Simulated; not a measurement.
# BrF3Cs, r2SCAN: a self-consistent calculation at fixed positions

Program: an electronic-structure code (development build), plane waves with its own PAW datasets. The cell is a known structure type with other elements put in, at an estimated volume. It was generated, and needn't be a real material.

## Input

Lengths are in Å, energies in eV and positions fractional. Keys for the starting density, mixing and convergence are left out.

```yaml
crystal:
  lattice:
    - [4.861241, 0.0, 0.0]
    - [0.0, 4.861241, 0.0]
    - [0.0, 0.0, 4.861241]
  atoms:
    - { symbol: Br, position: [0.0, 0.0, 0.0] }
    - { symbol: F, position: [0.5, 0.0, 0.0] }
    - { symbol: F, position: [0.0, 0.5, 0.0] }
    - { symbol: F, position: [0.0, 0.0, 0.5] }
    - { symbol: Cs, position: [0.5, 0.5, 0.5] }
kpoints:
  mp_grid: { grid: [4, 4, 4], shift: [0.0, 0.0, 0.0] }
magnetization:
  spin_polarized: false
scf:
  occupations: { method: fermi_dirac }
  lower_state_search: "off"
hamiltonian:
  pseudopotentials: { kind: paw }
  xc: r2scan
basis:
  ecutwfc: 500
```

## Result

- Free energy: -10905.9234 eV per cell, -2181.1847 eV per atom (its zero depends on the PAW datasets)
- Energy extrapolated to zero smearing: -10905.8297 eV per cell
- Valence electrons: 37
- k-points at the start of the run: 10
- Spin: not polarised

Electrons near each atom are the smooth valence density's integral over a sphere (radii in Å: Br 1.40, F 0.96, Cs 1.40). The spheres may overlap, only waves up to 11 Å⁻¹ are summed, and the values aren't ionic charges.

| Atom | Electrons |
|---|---|
| Br 1 | 5.57 |
| F 2 | 6.56 |
| F 3 | 6.56 |
| F 4 | 6.56 |
| Cs 5 | 6.67 |

Long-wave Fourier components of the smooth valence density, as its integral over the cell times exp(-iG·r), in electrons:

| h k l | d, Å | Re | Im |
|---|---|---|---|
| 0 0 1 | 4.861 | 5.52 | 0.00 |
| 0 1 0 | 4.861 | 5.52 | 0.00 |
| 1 0 0 | 4.861 | 5.52 | 0.00 |
| 0 1 1 | 3.437 | 1.24 | 0.00 |
| 0 1 -1 | 3.437 | 1.24 | 0.00 |
| 1 0 1 | 3.437 | 1.24 | 0.00 |
| 1 0 -1 | 3.437 | 1.24 | 0.00 |
| 1 1 0 | 3.437 | 1.24 | 0.00 |
| 1 -1 0 | 3.437 | 1.24 | 0.00 |
| 1 1 1 | 2.807 | -16.0 | 0.00 |
| 1 1 -1 | 2.807 | -16.0 | 0.00 |
| 1 -1 1 | 2.807 | -16.0 | 0.00 |
| 1 -1 -1 | 2.807 | -16.0 | 0.00 |
| 0 0 2 | 2.431 | 17.6 | 0.00 |

This state isn't known to be the ground state.
